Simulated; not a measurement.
# Sr3V2O7, a composed functional: a self-consistent calculation at fixed positions

Program: an electronic-structure code (development build), plane waves with its own PAW datasets. The cell is a slab in vacuum. It was generated, and needn't be a real material.

## Input

Lengths are in Å, energies in eV and positions fractional. Keys for the starting density, mixing and convergence are left out.

```yaml
crystal:
  lattice:
    - [3.938987, 0.0, 0.0]
    - [1.911402, -10.638945, 0.0]
    - [0.0, 0.0, 16.04976]
  atoms:
    - { symbol: Sr, position: [0.528116, 0.008637, 0.00907] }
    - { symbol: Sr, position: [0.293694, 0.42244, 0.211245] }
    - { symbol: Sr, position: [0.676203, 0.626396, 0.051833] }
    - { symbol: V, position: [0.066738, 0.840675, 0.151401] }
    - { symbol: V, position: [0.873279, 0.220951, 0.111516] }
    - { symbol: O, position: [0.972131, 0.043625, 0.127273] }
    - { symbol: O, position: [0.168788, 0.668771, 0.185005] }
    - { symbol: O, position: [0.721506, 0.415172, 0.086512] }
    - { symbol: O, position: [0.579921, 0.842939, 0.158391] }
    - { symbol: O, position: [0.090756, 0.820917, 0.042523] }
    - { symbol: O, position: [0.394554, 0.225581, 0.107653] }
    - { symbol: O, position: [0.867455, 0.258777, 0.227385] }
kpoints:
  mp_grid: { grid: [5, 2, 1], shift: [0.5, 0.0, 0.0] }
magnetization:
  spin_polarized: false
scf:
  occupations: { method: methfessel_paxton, width: 0.1996 }
  lower_state_search: "off"
hamiltonian:
  pseudopotentials: { kind: paw }
  xc: { exchange: rpbe, correlation: vwn5 }
basis:
  ecutwfc: 420
```

## Result

- Free energy: -20715.9901 eV per cell, -1726.3325 eV per atom (its zero depends on the PAW datasets)
- Energy extrapolated to zero smearing: -20715.9807 eV per cell
- Valence electrons: 98
- k-points at the start of the run: 6
- Spin: not polarised

Electrons near each atom are the smooth valence density's integral over a sphere (radii in Å: Sr 1.40, V 1.40, O 0.95). The spheres may overlap, only waves up to 11 Å⁻¹ are summed, and the values aren't ionic charges.

| Atom | Electrons |
|---|---|
| Sr 1 | 7.96 |
| Sr 2 | 8.00 |
| Sr 3 | 8.03 |
| V 4 | 13.01 |
| V 5 | 12.79 |
| O 6 | 5.63 |
| O 7 | 5.60 |
| O 8 | 5.62 |
| O 9 | 5.65 |
| O 10 | 5.69 |
| O 11 | 5.67 |
| O 12 | 5.56 |

Long-wave Fourier components of the smooth valence density, as its integral over the cell times exp(-iG·r), in electrons:

| h k l | d, Å | Re | Im |
|---|---|---|---|
| 0 0 1 | 16.050 | 64.2 | -60.7 |
| 0 1 0 | 10.639 | 7.82 | -1.07 |
| 0 1 1 | 8.868 | 6.41 | 1.78 |
| 0 1 -1 | 8.868 | 13.0 | 2.22 |
| 0 0 2 | 8.025 | 2.55 | -64.6 |
| 0 1 2 | 6.407 | 7.80 | -1.43 |
| 0 1 -2 | 6.407 | 9.59 | 10.2 |
| 0 0 3 | 5.350 | -25.8 | -26.8 |
| 0 2 0 | 5.319 | -15.7 | 9.59 |
| 0 2 1 | 5.049 | 2.42 | 18.3 |
| 0 2 -1 | 5.049 | -16.8 | -12.4 |
| 0 1 3 | 4.780 | -1.56 | -6.12 |
| 0 1 -3 | 4.780 | 0.12 | 9.43 |
| 0 2 2 | 4.434 | 14.9 | 8.23 |

This state isn't known to be the ground state.
